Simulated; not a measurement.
# Ir2Mo2, a composed functional: a self-consistent calculation at fixed positions

Program: an electronic-structure code (development build), plane waves with its own PAW datasets. The cell matches entry 1523679 of the Crystallography Open Database, at 1.022 times its volume per atom.

## Input

Lengths are in Å, energies in eV and positions fractional. Keys for the starting density, mixing and convergence are left out.

```yaml
crystal:
  lattice:
    - [4.46126, 0.0, 0.0]
    - [0.0, 2.772045, 0.0]
    - [0.0, 0.0, 4.838992]
  atoms:
    - { symbol: Ir, position: [0.25, 0.5, 0.667] }
    - { symbol: Ir, position: [0.75, 0.5, 0.333] }
    - { symbol: Mo, position: [0.25, 0.0, 0.167] }
    - { symbol: Mo, position: [0.75, 0.0, 0.833] }
kpoints:
  mp_grid: { grid: [4, 6, 4], shift: [0.5, 0.0, 0.5] }
magnetization:
  spin_polarized: false
scf:
  occupations: { method: methfessel_paxton, width: 0.0752 }
  lower_state_search: "off"
hamiltonian:
  pseudopotentials: { kind: paw }
  xc: { exchange: { rpw86: 0.81, b88: 0.19 }, correlation: lyp }
basis:
  ecutwfc: 420
```

## Result

- Free energy: -33962.3866 eV per cell, -8490.5966 eV per atom (its zero depends on the PAW datasets)
- Energy extrapolated to zero smearing: -33962.3869 eV per cell
- Valence electrons: 62
- k-points at the start of the run: 16
- Spin: not polarised

Electrons near each atom are the smooth valence density's integral over a sphere (radii in Å: Ir 1.40, Mo 1.40). The spheres may overlap, only waves up to 11 Å⁻¹ are summed, and the values aren't ionic charges.

| Atom | Electrons |
|---|---|
| Ir 1 | 16.23 |
| Ir 2 | 16.23 |
| Mo 3 | 12.89 |
| Mo 4 | 12.89 |

Long-wave Fourier components of the smooth valence density, as its integral over the cell times exp(-iG·r), in electrons:

| h k l | d, Å | Re | Im |
|---|---|---|---|
| 0 0 1 | 4.839 | -2.70 | 0.00 |
| 1 0 1 | 3.280 | 4.11 | 0.00 |
| 1 0 -1 | 3.280 | -4.11 | 0.00 |
| 0 1 0 | 2.772 | -4.18 | 0.00 |
| 0 0 2 | 2.420 | -13.8 | 0.00 |
| 0 1 1 | 2.405 | 13.4 | 0.00 |
| 0 1 -1 | 2.405 | 13.4 | 0.00 |
| 2 0 0 | 2.231 | -24.0 | 0.00 |
| 1 0 2 | 2.127 | -19.3 | 0.00 |
| 1 0 -2 | 2.127 | 19.3 | 0.00 |
| 1 1 1 | 2.117 | -19.2 | 0.00 |
| 1 1 -1 | 2.117 | 19.2 | 0.00 |
| 1 -1 1 | 2.117 | -19.2 | 0.00 |
| 1 -1 -1 | 2.117 | 19.2 | 0.00 |

This state isn't known to be the ground state.
